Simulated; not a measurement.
# Br4O6K4, r2SCAN: a self-consistent calculation at fixed positions

Program: an electronic-structure code (development build), plane waves with its own PAW datasets. The cell is a known structure type with other elements put in, at an estimated volume. It was generated, and needn't be a real material.

## Input

Lengths are in Å, energies in eV and positions fractional. Keys for the starting density, mixing and convergence are left out.

```yaml
crystal:
  lattice:
    - [6.537589, 0.0, 0.0]
    - [0.0, 6.84934, 0.0]
    - [-2.941365, 0.0, 6.0307]
  atoms:
    - { symbol: Br, position: [0.33, 0.1243, 0.0676] }
    - { symbol: Br, position: [0.67, 0.6243, 0.4324] }
    - { symbol: Br, position: [0.67, 0.8757, 0.9324] }
    - { symbol: Br, position: [0.33, 0.3757, 0.5676] }
    - { symbol: O, position: [0.3984, 0.3856, 0.2673] }
    - { symbol: O, position: [0.6016, 0.8856, 0.2327] }
    - { symbol: O, position: [0.6016, 0.6144, 0.7327] }
    - { symbol: O, position: [0.3984, 0.1144, 0.7673] }
    - { symbol: K, position: [0.1809, 0.8502, 0.4224] }
    - { symbol: K, position: [0.8191, 0.3502, 0.0776] }
    - { symbol: K, position: [0.8191, 0.1498, 0.5776] }
    - { symbol: K, position: [0.1809, 0.6498, 0.9224] }
    - { symbol: O, position: [0.0, 0.0, 0.0] }
    - { symbol: O, position: [0.0, 0.5, 0.5] }
kpoints:
  mp_grid: { grid: [3, 3, 3], shift: [0.0, 0.0, 0.0] }
magnetization:
  spin_polarized: false
scf:
  occupations: { method: fermi_dirac }
  lower_state_search: "off"
hamiltonian:
  pseudopotentials: { kind: paw }
  xc: r2scan
basis:
  ecutwfc: 500
```

## Result

- Free energy: -20738.7434 eV per cell, -1481.3388 eV per atom (its zero depends on the PAW datasets)
- Energy extrapolated to zero smearing: -20738.6806 eV per cell
- Valence electrons: 100
- k-points at the start of the run: 10
- Spin: not polarised

Electrons near each atom are the smooth valence density's integral over a sphere (radii in Å: Br 1.40, O 0.95, K 1.40). The spheres may overlap, only waves up to 11 Å⁻¹ are summed, and the values aren't ionic charges.

| Atom | Electrons |
|---|---|
| Br 1 | 6.04 |
| Br 2 | 6.04 |
| Br 3 | 6.04 |
| Br 4 | 6.04 |
| O 5 | 5.46 |
| O 6 | 5.46 |
| O 7 | 5.46 |
| O 8 | 5.46 |
| K 9 | 7.84 |
| K 10 | 7.84 |
| K 11 | 7.84 |
| K 12 | 7.84 |
| O 13 | 5.47 |
| O 14 | 5.47 |

Long-wave Fourier components of the smooth valence density, as its integral over the cell times exp(-iG·r), in electrons:

| h k l | d, Å | Re | Im |
|---|---|---|---|
| 1 0 0 | 5.876 | -4.91 | 0.00 |
| 0 1 1 | 4.526 | 10.6 | 0.00 |
| 0 1 -1 | 4.526 | 10.6 | 0.00 |
| 1 1 0 | 4.460 | -0.37 | 0.00 |
| 1 -1 0 | 4.460 | 0.37 | 0.00 |
| 1 1 -1 | 4.342 | -0.15 | 0.00 |
| 1 -1 -1 | 4.342 | -0.15 | 0.00 |
| 0 2 0 | 3.425 | 5.34 | 0.00 |
| 1 0 -2 | 3.343 | 15.1 | 0.00 |
| 1 1 1 | 3.123 | -0.21 | 0.00 |
| 1 -1 1 | 3.123 | -0.21 | 0.00 |
| 0 0 2 | 3.015 | 10.2 | 0.00 |
| 1 1 -2 | 3.005 | 15.6 | 0.00 |
| 1 -1 -2 | 3.005 | -15.6 | 0.00 |

This state isn't known to be the ground state.
